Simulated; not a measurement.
# YRu2Hg2, LDA: a self-consistent calculation at fixed positions

Program: an electronic-structure code (development build), plane waves with its own PAW datasets. The cell is a known structure type with other elements put in, at an estimated volume. It was generated, and needn't be a real material.

## Input

Lengths are in Å, energies in eV and positions fractional. Keys for the starting density, mixing and convergence are left out.

```yaml
crystal:
  lattice:
    - [0.0, 4.449922, 0.0]
    - [4.449922, 0.0, 0.0]
    - [2.224961, 2.224961, -5.308622]
  atoms:
    - { symbol: "Y", position: [0.0, 0.0, 0.0] }
    - { symbol: Ru, position: [0.75, 0.25, 0.5], spin: 2, spin_axis: [-0.86354, -0.49469, 0.09783] }
    - { symbol: Ru, position: [0.25, 0.75, 0.5], spin: 2, spin_axis: [0.71195, 0.69684, -0.08689] }
    - { symbol: Hg, position: [0.375, 0.375, 0.25] }
    - { symbol: Hg, position: [0.625, 0.625, 0.75] }
kpoints:
  mp_grid: { grid: [5, 5, 4], shift: [0.0, 0.0, 0.0] }
magnetization:
  noncollinear: true
  spin_orbit: false
scf:
  occupations: { method: fermi_dirac }
hamiltonian:
  pseudopotentials: { kind: paw }
  xc: lda
basis:
  ecutwfc: 420
```

## Result

- Free energy: -42304.6519 eV per cell, -8460.9304 eV per atom (its zero depends on the PAW datasets)
- Energy extrapolated to zero smearing: -42304.5266 eV per cell
- Valence electrons: 83
- k-points at the start of the run: 33
- Spin: spinor wavefunctions, with every site's spin moment under 0.01 μB

Electrons near each atom are the smooth valence density's integral over a sphere (radii in Å: Y 1.40, Ru 1.40, Hg 1.40). The spheres may overlap, only waves up to 11 Å⁻¹ are summed, and the values aren't ionic charges.

| Atom | Electrons |
|---|---|
| Y 1 | 8.65 |
| Ru 2 | 15.08 |
| Ru 3 | 15.08 |
| Hg 4 | 18.97 |
| Hg 5 | 18.97 |

Long-wave Fourier components of the smooth valence density, as its integral over the cell times exp(-iG·r), in electrons:

| h k l | d, Å | Re | Im |
|---|---|---|---|
| 0 0 1 | 5.309 | -18.8 | 0.00 |
| 0 1 0 | 4.104 | -14.7 | 0.00 |
| 0 1 1 | 4.104 | -14.7 | 0.00 |
| 1 0 0 | 4.104 | -14.7 | 0.00 |
| 1 0 1 | 4.104 | -14.7 | 0.00 |
| 1 1 1 | 3.147 | 11.2 | 0.00 |
| 1 -1 0 | 3.147 | 11.2 | 0.00 |
| 0 1 2 | 2.770 | 21.0 | 0.00 |
| 0 1 -1 | 2.770 | 21.0 | 0.00 |
| 1 0 2 | 2.770 | 21.0 | 0.00 |
| 1 0 -1 | 2.770 | 21.0 | 0.00 |
| 1 1 0 | 2.707 | 22.0 | 0.00 |
| 1 1 2 | 2.707 | 22.0 | 0.00 |
| 1 -1 1 | 2.707 | 22.0 | 0.00 |

This state isn't known to be the ground state.
